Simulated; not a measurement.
# ZrSrO3, revPBE: a self-consistent calculation at fixed positions

Program: an electronic-structure code (development build), plane waves with its own PAW datasets. The cell is strained, with displaced atoms. It was generated, and needn't be a real material.

## Input

Lengths are in Å, energies in eV and positions fractional. Keys for the starting density, mixing and convergence are left out.

```yaml
crystal:
  lattice:
    - [4.103484, 0.009331, -0.024894]
    - [0.009331, 4.153448, -0.012731]
    - [-0.024894, -0.012731, 4.14506]
  atoms:
    - { symbol: Zr, position: [0.990043, 0.98798, 0.990792] }
    - { symbol: Sr, position: [0.498928, 0.508698, 0.50192] }
    - { symbol: O, position: [0.493287, 0.993931, 0.997189] }
    - { symbol: O, position: [0.99679, 0.502008, 0.00568] }
    - { symbol: O, position: [0.994622, 0.002315, 0.492669] }
kpoints:
  mp_grid: { grid: [5, 4, 4], shift: [0.5, 0.5, 0.5] }
magnetization:
  spin_polarized: false
scf:
  occupations: { method: fermi_dirac }
  lower_state_search: "off"
hamiltonian:
  pseudopotentials: { kind: paw }
  xc: revpbe
basis:
  ecutwfc: 420
```

## Result

- Free energy: -9452.4185 eV per cell, -1890.4837 eV per atom (its zero depends on the PAW datasets)
- Energy extrapolated to zero smearing: -9452.4185 eV per cell
- Valence electrons: 40
- k-points at the start of the run: 40
- Spin: not polarised

Electrons near each atom are the smooth valence density's integral over a sphere (radii in Å: Zr 1.40, Sr 1.40, O 0.95). The spheres may overlap, only waves up to 11 Å⁻¹ are summed, and the values aren't ionic charges.

| Atom | Electrons |
|---|---|
| Zr 1 | 10.64 |
| Sr 2 | 7.97 |
| O 3 | 5.76 |
| O 4 | 5.75 |
| O 5 | 5.75 |

Long-wave Fourier components of the smooth valence density, as the integral over the cell of the density times exp(-iG·r), in electrons:

| h k l | d, Å | Re | Im |
|---|---|---|---|
| 0 1 0 | 4.153 | 6.88 | 1.14 |
| 0 0 1 | 4.145 | 6.88 | 0.19 |
| 1 0 0 | 4.103 | 6.85 | 0.51 |
| 0 1 -1 | 2.943 | 5.76 | 0.17 |
| 1 0 -1 | 2.934 | 5.72 | 0.31 |
| 1 1 0 | 2.925 | 5.66 | 0.27 |
| 0 1 1 | 2.925 | 5.65 | 0.80 |
| 1 -1 0 | 2.913 | 5.66 | 0.25 |
| 1 0 1 | 2.899 | 5.61 | -0.03 |
| 1 1 -1 | 2.405 | -10.4 | 0.18 |
| 1 -1 -1 | 2.388 | -10.3 | -0.78 |
| 1 -1 1 | 2.378 | -10.3 | -0.40 |
| 1 1 1 | 2.376 | -10.3 | 0.55 |
| 0 2 0 | 2.077 | 15.6 | 0.30 |

This state isn't known to be the ground state.
